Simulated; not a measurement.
# Bi2S2Pd, PBE: a self-consistent calculation at fixed positions

Program: an electronic-structure code (development build), plane waves with its own PAW datasets. The cell is a known structure type with other elements put in, then strained and with its atoms displaced. It was generated, and needn't be a real material.

## Input

Lengths are in Å, energies in eV and positions fractional. Keys for the starting density, mixing and convergence are left out.

```yaml
crystal:
  lattice:
    - [3.838945, -0.001654, 0.001707]
    - [-1.920904, 3.330669, 0.001263]
    - [-1.915985, 1.11645, 8.91697]
  atoms:
    - { symbol: Bi, position: [0.451424, 0.628636, 0.179165] }
    - { symbol: Bi, position: [0.584089, 0.417005, 0.793885] }
    - { symbol: S, position: [0.240838, 0.772832, 0.63309] }
    - { symbol: S, position: [0.777792, 0.168029, 0.33388] }
    - { symbol: Pd, position: [0.984815, 0.975571, 0.017432] }
kpoints:
  mp_grid: { grid: [6, 5, 2], shift: [0.0, 0.0, 0.5] }
magnetization:
  spin_polarized: false
scf:
  occupations: { method: fermi_dirac }
  lower_state_search: "off"
hamiltonian:
  pseudopotentials: { kind: paw }
  xc: pbe
basis:
  ecutwfc: 420
```

## Result

- Free energy: -33568.9913 eV per cell, -6713.7983 eV per atom (its zero depends on the PAW datasets)
- Energy extrapolated to zero smearing: -33568.9693 eV per cell
- Valence electrons: 60
- k-points at the start of the run: 30
- Spin: not polarised

Electrons near each atom are the smooth valence density's integral over a sphere (radii in Å: Bi 1.40, S 1.32, Pd 1.40). The spheres may overlap, only waves up to 11 Å⁻¹ are summed, and the values aren't ionic charges.

| Atom | Electrons |
|---|---|
| Bi 1 | 13.05 |
| Bi 2 | 12.84 |
| S 3 | 5.30 |
| S 4 | 5.35 |
| Pd 5 | 17.54 |

Long-wave Fourier components of the smooth valence density, as its integral over the cell times exp(-iG·r), in electrons:

| h k l | d, Å | Re | Im |
|---|---|---|---|
| 0 0 1 | 8.917 | 20.1 | -1.72 |
| 0 0 2 | 4.459 | -4.05 | -6.45 |
| 0 1 0 | 3.304 | 0.88 | 4.23 |
| 1 -1 -1 | 3.302 | 2.19 | 0.87 |
| 1 0 0 | 3.300 | -2.49 | 2.94 |
| 0 1 1 | 3.232 | 11.9 | -1.33 |
| 1 -1 0 | 3.229 | 15.0 | 0.82 |
| 1 0 -1 | 3.225 | 7.94 | 3.19 |
| 0 1 -1 | 2.979 | 1.21 | 6.35 |
| 1 0 1 | 2.979 | 4.51 | 0.32 |
| 1 -1 -2 | 2.979 | 0.24 | 2.31 |
| 0 0 3 | 2.972 | 2.27 | -5.74 |
| 0 1 2 | 2.829 | 29.3 | 1.19 |
| 1 -1 1 | 2.826 | 29.6 | -0.82 |

This state isn't known to be the ground state.
